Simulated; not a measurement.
# GaAu, LDA: a self-consistent calculation at fixed positions

Program: an electronic-structure code (development build), plane waves with its own PAW datasets. The cell is a known structure type with other elements put in, at an estimated volume. It was generated, and needn't be a real material.

## Input

Lengths are in Å, energies in eV and positions fractional. Keys for the starting density, mixing and convergence are left out.

```yaml
crystal:
  lattice:
    - [3.182963, 0.0, 0.0]
    - [0.0, 3.182963, 0.0]
    - [0.0, 0.0, 3.182963]
  atoms:
    - { symbol: Ga, position: [0.0, 0.0, 0.0] }
    - { symbol: Au, position: [0.5, 0.5, 0.5] }
kpoints:
  mp_grid: { grid: [6, 6, 6], shift: [0.0, 0.0, 0.0] }
magnetization:
  spin_polarized: false
scf:
  occupations: { method: cold, width: 0.1637 }
  lower_state_search: "off"
hamiltonian:
  pseudopotentials: { kind: paw }
  xc: lda
basis:
  ecutwfc: 420
```

## Result

- Free energy: -16572.0137 eV per cell, -8286.0068 eV per atom (its zero depends on the PAW datasets)
- Energy extrapolated to zero smearing: -16572.0133 eV per cell
- Valence electrons: 32
- k-points at the start of the run: 20
- Spin: not polarised

Electrons near each atom are the smooth valence density's integral over a sphere (radii in Å: Ga 1.40, Au 1.40). The spheres may overlap, only waves up to 11 Å⁻¹ are summed, and the values aren't ionic charges.

| Atom | Electrons |
|---|---|
| Ga 1 | 12.14 |
| Au 2 | 17.96 |

Long-wave Fourier components of the smooth valence density, as the integral over the cell of the density times exp(-iG·r), in electrons:

| h k l | d, Å | Re | Im |
|---|---|---|---|
| 0 0 1 | 3.183 | -2.95 | 0.00 |
| 0 1 0 | 3.183 | -2.95 | 0.00 |
| 1 0 0 | 3.183 | -2.95 | 0.00 |
| 0 1 1 | 2.251 | 16.0 | 0.00 |
| 0 1 -1 | 2.251 | 16.0 | 0.00 |
| 1 0 1 | 2.251 | 16.0 | 0.00 |
| 1 0 -1 | 2.251 | 16.0 | 0.00 |
| 1 1 0 | 2.251 | 16.0 | 0.00 |
| 1 -1 0 | 2.251 | 16.0 | 0.00 |
| 1 1 1 | 1.838 | 0.46 | 0.00 |
| 1 1 -1 | 1.838 | 0.46 | 0.00 |
| 1 -1 1 | 1.838 | 0.46 | 0.00 |
| 1 -1 -1 | 1.838 | 0.46 | 0.00 |
| 0 0 2 | 1.591 | 10.1 | 0.00 |

This state isn't known to be the ground state.
